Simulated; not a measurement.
# CsOsF3, a composed functional: a self-consistent calculation at fixed positions

Program: an electronic-structure code (development build), plane waves with its own PAW datasets. The cell is a known structure type with other elements put in, then strained and with its atoms displaced. It was generated, and needn't be a real material.

## Input

Lengths are in Å, energies in eV and positions fractional. Keys for the starting density, mixing and convergence are left out.

```yaml
crystal:
  lattice:
    - [4.140529, -0.032564, -0.042755]
    - [-0.032564, 4.093603, -0.093389]
    - [-0.042755, -0.093389, 4.097454]
  atoms:
    - { symbol: Cs, position: [0.503771, 0.410071, 0.49004] }
    - { symbol: Os, position: [0.99045, 0.982984, 0.994784], spin: 2.0 }
    - { symbol: F, position: [0.51669, 0.015538, 0.972928] }
    - { symbol: F, position: [0.976873, 0.500483, 0.002001] }
    - { symbol: F, position: [0.000942, 0.036573, 0.511416] }
kpoints:
  mp_grid: { grid: [3, 3, 3], shift: [0, 0, 0] }
magnetization:
  spin_polarized: true
scf:
  occupations: { method: fermi_dirac }
hamiltonian:
  pseudopotentials: { kind: paw }
  xc:
    exchange: pbe
    correlation: pbe
    exx: { coeff: 0.486, omega: 0.113 }
basis:
  ecutwfc: 420
```

## Result

The hybrid ran on the mesh above. Its free energy and density were then corrected to a 4×5×5 mesh, by adding the change that a PBE run showed between the two meshes.

- Free energy: -19490.2122 eV per cell, -3898.0424 eV per atom (its zero depends on the PAW datasets)
- Valence electrons: 46
- k-points at the start of the run: 14
- Spin: collinear, with every site's spin moment under 0.01 μB

Electrons near each atom are the smooth valence density's integral over a sphere (radii in Å: Cs 1.40, Os 1.40, F 0.96). The spheres may overlap, only waves up to 11 Å⁻¹ are summed, and the values aren't ionic charges.

| Atom | Electrons |
|---|---|
| Cs 1 | 6.82 |
| Os 2 | 15.09 |
| F 3 | 6.87 |
| F 4 | 6.87 |
| F 5 | 6.87 |

Long-wave Fourier components of the smooth valence density, as its integral over the cell times exp(-iG·r), in electrons:

| h k l | d, Å | Re | Im |
|---|---|---|---|
| 1 0 0 | 4.139 | 12.8 | 2.32 |
| 0 0 1 | 4.094 | 12.8 | 1.48 |
| 0 1 0 | 4.090 | 13.3 | -3.36 |
| 0 1 -1 | 2.962 | 6.00 | 1.44 |
| 1 0 -1 | 2.942 | 6.51 | 1.98 |
| 1 -1 0 | 2.934 | 5.79 | -1.57 |
| 1 1 0 | 2.886 | 5.62 | 1.94 |
| 1 0 1 | 2.880 | 6.03 | 1.69 |
| 0 1 1 | 2.829 | 5.50 | 4.79 |
| 1 1 -1 | 2.413 | -8.31 | 2.00 |
| 1 -1 1 | 2.405 | -8.46 | -1.44 |
| 1 -1 -1 | 2.365 | -8.12 | -0.93 |
| 1 1 1 | 2.308 | -8.23 | 1.51 |
| 2 0 0 | 2.070 | 18.4 | 0.87 |

This state isn't known to be the ground state.
